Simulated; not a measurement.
# Pr2Lu2Se6, PBE: a self-consistent calculation at fixed positions

Program: an electronic-structure code (development build), plane waves with its own PAW datasets. The cell matches entry 4338939 of the Crystallography Open Database, at 0.998 times its volume per atom.

## Input

Lengths are in Å, energies in eV and positions fractional. Keys for the starting density, mixing and convergence are left out.

```yaml
crystal:
  lattice:
    - [2.00107825, 6.49306225, 0.0]
    - [2.00107825, -6.49306225, 0.0]
    - [0.0, 0.0, -9.85750371]
  atoms:
    - { symbol: Pr, position: [0.74823, 0.25177, 0.75], spin: 2.0 }
    - { symbol: Pr, position: [0.25177, 0.74823, 0.25], spin: 2.0 }
    - { symbol: Lu, position: [0.0, 0.0, 0.0] }
    - { symbol: Lu, position: [0.0, 0.0, 0.5] }
    - { symbol: Se, position: [0.35622, 0.64378, 0.93766] }
    - { symbol: Se, position: [0.64378, 0.35622, 0.43766] }
    - { symbol: Se, position: [0.64378, 0.35622, 0.06234] }
    - { symbol: Se, position: [0.35622, 0.64378, 0.56234] }
    - { symbol: Se, position: [0.08646, 0.91354, 0.75] }
    - { symbol: Se, position: [0.91354, 0.08646, 0.25] }
kpoints:
  mp_grid: { grid: [5, 5, 2], shift: [0.5, 0.5, 0.0] }
magnetization:
  spin_polarized: true
scf:
  occupations: { method: fermi_dirac }
hamiltonian:
  pseudopotentials: { kind: paw }
  xc: pbe
basis:
  ecutwfc: 420
```

## Result

- Free energy: -76166.9628 eV per cell, -7616.6963 eV per atom (its zero depends on the PAW datasets)
- Energy extrapolated to zero smearing: -76166.7807 eV per cell
- Valence electrons: 172
- k-points at the start of the run: 26 (the crystal's symmetry wasn't imposed)
- Spin: collinear
- Total spin moment of the cell: about 4.0 μB

Electrons near each atom are the smooth valence density's integral over a sphere (radii in Å: Pr 1.40, Lu 1.40, Se 1.40). The spheres may overlap, only waves up to 11 Å⁻¹ are summed, and the values aren't ionic charges. The spin moments are the program's own, from other spheres that don't overlap.

| Atom | Electrons | Spin moment, μB |
|---|---|---|
| Pr 1 | 10.35 | 2.03 |
| Pr 2 | 10.35 | 2.03 |
| Lu 3 | 22.87 | 0.00 |
| Lu 4 | 22.87 | 0.00 |
| Se 5 | 15.11 | -0.03 |
| Se 6 | 15.11 | -0.03 |
| Se 7 | 15.11 | -0.03 |
| Se 8 | 15.11 | -0.03 |
| Se 9 | 15.20 | -0.03 |
| Se 10 | 15.20 | -0.03 |

Long-wave Fourier components of the smooth valence density, as its integral over the cell times exp(-iG·r), in electrons:

| h k l | d, Å | Re | Im |
|---|---|---|---|
| 1 -1 0 | 6.493 | 24.2 | 0.00 |
| 1 -1 1 | 5.422 | 4.50 | 0.00 |
| 1 -1 -1 | 5.422 | -4.50 | 0.00 |
| 0 0 2 | 4.929 | 35.5 | 0.00 |
| 1 -1 2 | 3.926 | 34.0 | 0.00 |
| 1 -1 -2 | 3.926 | 34.0 | 0.00 |
| 0 1 0 | 3.825 | 28.8 | 0.00 |
| 1 0 0 | 3.825 | 28.8 | 0.00 |
| 0 1 1 | 3.566 | -13.3 | 0.00 |
| 0 1 -1 | 3.566 | 13.3 | 0.00 |
| 1 0 1 | 3.566 | 13.3 | 0.00 |
| 1 0 -1 | 3.566 | -13.3 | 0.00 |
| 2 -2 0 | 3.247 | -5.68 | 0.00 |
| 2 -2 1 | 3.084 | 25.5 | 0.00 |

This state isn't known to be the ground state. An open f shell has many self-consistent states, and a run often ends in a higher one.
